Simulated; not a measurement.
# Yb4Sn2, PBE: a self-consistent calculation at fixed positions

Program: an electronic-structure code (development build), plane waves with its own PAW datasets. The cell is strained, with displaced atoms. It was generated, and needn't be a real material.

## Input

Lengths are in Å, energies in eV and positions fractional. Keys for the starting density, mixing and convergence are left out.

```yaml
crystal:
  lattice:
    - [2.717437, 4.70488, -0.001029]
    - [-2.71817, 4.705302, 0.000269]
    - [-0.001707, -0.000577, 7.143217]
  atoms:
    - { symbol: Yb, position: [0.974959, 0.978957, 0.010076] }
    - { symbol: Yb, position: [0.001398, 0.980545, 0.487646] }
    - { symbol: Yb, position: [0.328338, 0.339201, 0.728583] }
    - { symbol: Yb, position: [0.650746, 0.665615, 0.254121] }
    - { symbol: Sn, position: [0.32384, 0.316423, 0.248111] }
    - { symbol: Sn, position: [0.658963, 0.665337, 0.76267] }
kpoints:
  mp_grid: { grid: [4, 4, 3], shift: [0.0, 0.0, 0.5] }
magnetization:
  spin_polarized: false
scf:
  occupations: { method: fermi_dirac }
  lower_state_search: "off"
hamiltonian:
  pseudopotentials: { kind: paw }
  xc: pbe
basis:
  ecutwfc: 420
```

## Result

- Free energy: -67232.0680 eV per cell, -11205.3447 eV per atom (its zero depends on the PAW datasets)
- Energy extrapolated to zero smearing: -67231.9215 eV per cell
- Valence electrons: 124
- k-points at the start of the run: 26
- Spin: not polarised

Electrons near each atom are the smooth valence density's integral over a sphere (radii in Å: Yb 1.40, Sn 1.40). The spheres may overlap, only waves up to 11 Å⁻¹ are summed, and the values aren't ionic charges.

| Atom | Electrons |
|---|---|
| Yb 1 | 21.99 |
| Yb 2 | 22.00 |
| Yb 3 | 22.03 |
| Yb 4 | 22.04 |
| Sn 5 | 12.30 |
| Sn 6 | 12.28 |

Long-wave Fourier components of the smooth valence density, as its integral over the cell times exp(-iG·r), in electrons:

| h k l | d, Å | Re | Im |
|---|---|---|---|
| 0 0 1 | 7.143 | -2.36 | -3.34 |
| 0 1 0 | 4.707 | 8.89 | 4.85 |
| 1 0 0 | 4.707 | 7.74 | 0.99 |
| 1 1 0 | 4.705 | 9.08 | 5.74 |
| 0 1 1 | 3.931 | 15.6 | -1.57 |
| 1 0 -1 | 3.931 | -13.6 | 6.89 |
| 0 1 -1 | 3.930 | -13.4 | 6.53 |
| 1 1 -1 | 3.930 | 16.5 | 3.18 |
| 1 0 1 | 3.929 | 15.2 | 4.10 |
| 1 1 1 | 3.929 | -15.8 | -1.44 |
| 0 0 2 | 3.572 | -18.5 | -2.08 |
| 1 0 -2 | 2.846 | 60.7 | 2.03 |
| 0 1 2 | 2.846 | 48.9 | 5.51 |
| 1 1 -2 | 2.845 | 47.2 | 6.49 |

This state isn't known to be the ground state.
